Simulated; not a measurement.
# K2LiAlF6, revPBE: a self-consistent calculation at fixed positions

Program: an electronic-structure code (development build), plane waves with its own PAW datasets. The cell is a slab in vacuum. It was generated, and needn't be a real material.

## Input

Lengths are in Å, energies in eV and positions fractional. Keys for the starting density, mixing and convergence are left out.

```yaml
crystal:
  lattice:
    - [5.639845, 0.0, 0.0]
    - [-0.070037, -5.518779, 0.0]
    - [0.0, 0.0, 19.12185728]
  atoms:
    - { symbol: K, position: [0.644049, 0.858825, 0.55352489] }
    - { symbol: K, position: [0.121634, 0.361342, 0.55548251] }
    - { symbol: Li, position: [0.630065, 0.393828, 0.45030709] }
    - { symbol: Al, position: [0.102923, 0.856511, 0.45489678] }
    - { symbol: F, position: [0.136506, 0.869428, 0.54617088] }
    - { symbol: F, position: [0.362736, 0.09655, 0.44451749] }
    - { symbol: F, position: [0.635235, 0.363466, 0.55458556] }
    - { symbol: F, position: [0.890699, 0.636155, 0.45335056] }
    - { symbol: F, position: [0.356263, 0.620343, 0.44997405] }
    - { symbol: F, position: [0.87769, 0.106392, 0.44818435] }
kpoints:
  mp_grid: { grid: [3, 3, 1], shift: [0.5, 0.0, 0.0] }
magnetization:
  spin_polarized: false
scf:
  occupations: { method: fermi_dirac, width: 0.1279 }
  lower_state_search: "off"
hamiltonian:
  pseudopotentials: { kind: paw }
  xc: revpbe
efield:
  axis: 3
  dipole_correction: true
basis:
  ecutwfc: 420
```

## Result

- Free energy: -8698.6309 eV per cell, -869.8631 eV per atom (its zero depends on the PAW datasets)
- Energy extrapolated to zero smearing: -8698.6309 eV per cell
- Valence electrons: 66
- k-points at the start of the run: 5
- Spin: not polarised

Electrons near each atom are the smooth valence density's integral over a sphere (radii in Å: K 1.40, Li 1.40, Al 1.40, F 0.96). The spheres may overlap, only waves up to 11 Å⁻¹ are summed, and the values aren't ionic charges.

| Atom | Electrons |
|---|---|
| K 1 | 7.84 |
| K 2 | 7.83 |
| Li 3 | 3.09 |
| Al 4 | 3.87 |
| F 5 | 6.78 |
| F 6 | 6.70 |
| F 7 | 6.69 |
| F 8 | 6.80 |
| F 9 | 6.73 |
| F 10 | 6.73 |

Long-wave Fourier components of the smooth valence density, as the integral over the cell of the density times exp(-iG·r), in electrons:

| h k l | d, Å | Re | Im |
|---|---|---|---|
| 0 0 1 | 19.122 | -61.9 | -0.33 |
| 0 0 2 | 9.561 | 50.5 | 0.78 |
| 0 0 3 | 6.374 | -34.0 | -1.43 |
| 1 0 0 | 5.639 | 1.60 | 0.06 |
| 0 1 0 | 5.519 | 0.62 | 1.10 |
| 1 0 1 | 5.409 | -2.47 | -0.07 |
| 1 0 -1 | 5.409 | -0.78 | -0.05 |
| 0 1 1 | 5.302 | -0.11 | -2.01 |
| 0 1 -1 | 5.302 | -1.01 | -0.47 |
| 1 0 2 | 4.857 | 3.11 | 0.06 |
| 1 0 -2 | 4.857 | 0.24 | 0.03 |
| 0 0 4 | 4.780 | 15.4 | 2.20 |
| 0 1 2 | 4.780 | -0.39 | 2.86 |
| 0 1 -2 | 4.780 | 1.21 | 0.34 |

This state isn't known to be the ground state.
